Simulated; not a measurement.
# Li4C2O5, a composed functional: a self-consistent calculation at fixed positions

Program: an electronic-structure code (development build), plane waves with its own PAW datasets. The cell is a crystal's, with a point defect. It was generated, and needn't be a real material.

## Input

Lengths are in Å, energies in eV and positions fractional. Keys for the starting density, mixing and convergence are left out.

```yaml
crystal:
  lattice:
    - [4.241168, 2.416318, -0.004453]
    - [4.208307, -2.361093, 0.027168]
    - [2.609788, 0.052906, -5.676119]
  atoms:
    - { symbol: Li, position: [0.66399, 0.719484, 0.154211] }
    - { symbol: Li, position: [0.26863, 0.332336, 0.334588] }
    - { symbol: Li, position: [0.346052, 0.25485, 0.834157] }
    - { symbol: Li, position: [0.743001, 0.64232, 0.664415] }
    - { symbol: C, position: [0.083378, 0.938538, 0.728725] }
    - { symbol: C, position: [0.915409, 0.047151, 0.253736] }
    - { symbol: O, position: [0.283741, 0.700902, 0.768855] }
    - { symbol: O, position: [0.082369, 0.185101, 0.727311] }
    - { symbol: O, position: [0.778166, 0.917928, 0.818614] }
    - { symbol: O, position: [0.911477, 0.811978, 0.300265] }
    - { symbol: O, position: [0.244701, 0.075745, 0.17762] }
kpoints:
  mp_grid: { grid: [5, 5, 3], shift: [0.0, 0.5, 0.5] }
magnetization:
  spin_polarized: false
scf:
  occupations: { method: fermi_dirac }
  lower_state_search: "off"
hamiltonian:
  pseudopotentials: { kind: paw }
  xc: { exchange: r2scan, correlation: pbesol }
basis:
  ecutwfc: 500
```

## Result

- Free energy: -4177.5454 eV per cell, -379.7769 eV per atom (its zero depends on the PAW datasets)
- Energy extrapolated to zero smearing: -4177.5454 eV per cell
- Valence electrons: 50
- k-points at the start of the run: 38
- Spin: not polarised

Electrons near each atom are the smooth valence density's integral over a sphere (radii in Å: Li 1.40, C 1.06, O 0.95). The spheres may overlap, only waves up to 11 Å⁻¹ are summed, and the values aren't ionic charges.

| Atom | Electrons |
|---|---|
| Li 1 | 3.34 |
| Li 2 | 3.06 |
| Li 3 | 3.98 |
| Li 4 | 3.34 |
| C 5 | 7.06 |
| C 6 | 5.43 |
| O 7 | 6.41 |
| O 8 | 6.22 |
| O 9 | 5.90 |
| O 10 | 6.33 |
| O 11 | 5.77 |

Long-wave Fourier components of the smooth valence density, as its integral over the cell times exp(-iG·r), in electrons:

| h k l | d, Å | Re | Im |
|---|---|---|---|
| 0 0 1 | 5.683 | 2.76 | 5.85 |
| 1 0 0 | 4.070 | 10.7 | -4.67 |
| 1 1 1 | 4.061 | 0.29 | 4.64 |
| 0 1 0 | 4.045 | 13.8 | 4.74 |
| 1 1 0 | 3.843 | -1.70 | 0.53 |
| 1 0 1 | 3.743 | -0.22 | -1.11 |
| 0 1 1 | 3.675 | 1.82 | -1.66 |
| 0 1 -1 | 3.013 | 4.27 | 1.30 |
| 1 0 -1 | 2.997 | -5.07 | -0.70 |
| 1 1 2 | 2.942 | -17.1 | 0.47 |
| 0 0 2 | 2.841 | -24.9 | 1.73 |
| 1 1 -1 | 2.705 | -2.31 | -5.12 |
| 1 0 2 | 2.632 | -9.76 | 4.87 |
| 0 1 2 | 2.592 | -9.58 | -2.87 |

This state isn't known to be the ground state.
